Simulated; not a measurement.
# Pd3Tm, r2SCAN: a self-consistent calculation at fixed positions

Program: an electronic-structure code (development build), plane waves with its own PAW datasets. The cell is a crystal's, with a point defect. It was generated, and needn't be a real material.

## Input

Lengths are in Å, energies in eV and positions fractional. Keys for the starting density, mixing and convergence are left out.

```yaml
crystal:
  lattice:
    - [4.044595, 0.013151, 0.006755]
    - [0.013151, 3.954325, 0.007293]
    - [0.006755, 0.007293, 4.003276]
  atoms:
    - { symbol: Pd, position: [0.995864, 0.983513, 0.999583] }
    - { symbol: Pd, position: [0.994984, 0.49189, 0.511788] }
    - { symbol: Pd, position: [0.490353, 0.998388, 0.493122] }
    - { symbol: Tm, position: [0.515948, 0.505616, 0.023049] }
kpoints:
  mp_grid: { grid: [5, 5, 5], shift: [0.0, 0.0, 0.0] }
magnetization:
  spin_polarized: false
scf:
  occupations: { method: fermi_dirac }
  lower_state_search: standard
hamiltonian:
  pseudopotentials: { kind: paw }
  xc: r2scan
basis:
  ecutwfc: 500
```

## Result

- Free energy: -33881.9116 eV per cell, -8470.4779 eV per atom (its zero depends on the PAW datasets)
- Energy extrapolated to zero smearing: -33881.7107 eV per cell
- Valence electrons: 77
- k-points at the start of the run: 63
- Spin: not polarised

Electrons near each atom are the smooth valence density's integral over a sphere (radii in Å: Pd 1.40, Tm 1.40). The spheres may overlap, only waves up to 11 Å⁻¹ are summed, and the values aren't ionic charges.

| Atom | Electrons |
|---|---|
| Pd 1 | 17.47 |
| Pd 2 | 17.46 |
| Pd 3 | 17.47 |
| Tm 4 | 21.09 |

Long-wave Fourier components of the smooth valence density, as its integral over the cell times exp(-iG·r), in electrons:

| h k l | d, Å | Re | Im |
|---|---|---|---|
| 1 0 0 | 4.045 | -4.01 | 1.79 |
| 0 0 1 | 4.003 | 3.97 | -2.16 |
| 0 1 0 | 3.954 | -4.15 | 1.52 |
| 1 0 1 | 2.850 | -3.66 | 5.67 |
| 1 0 -1 | 2.841 | -3.99 | -1.41 |
| 1 1 0 | 2.837 | 3.90 | -2.32 |
| 0 1 1 | 2.818 | -3.87 | 3.05 |
| 1 -1 0 | 2.818 | 4.02 | -2.19 |
| 0 1 -1 | 2.808 | -4.11 | 1.22 |
| 1 1 1 | 2.320 | 39.7 | -1.33 |
| 1 1 -1 | 2.309 | 40.0 | 2.92 |
| 1 -1 -1 | 2.305 | 40.0 | 0.88 |
| 1 -1 1 | 2.304 | 39.7 | -3.40 |
| 2 0 0 | 2.022 | 34.0 | -0.54 |

This state isn't known to be the ground state.
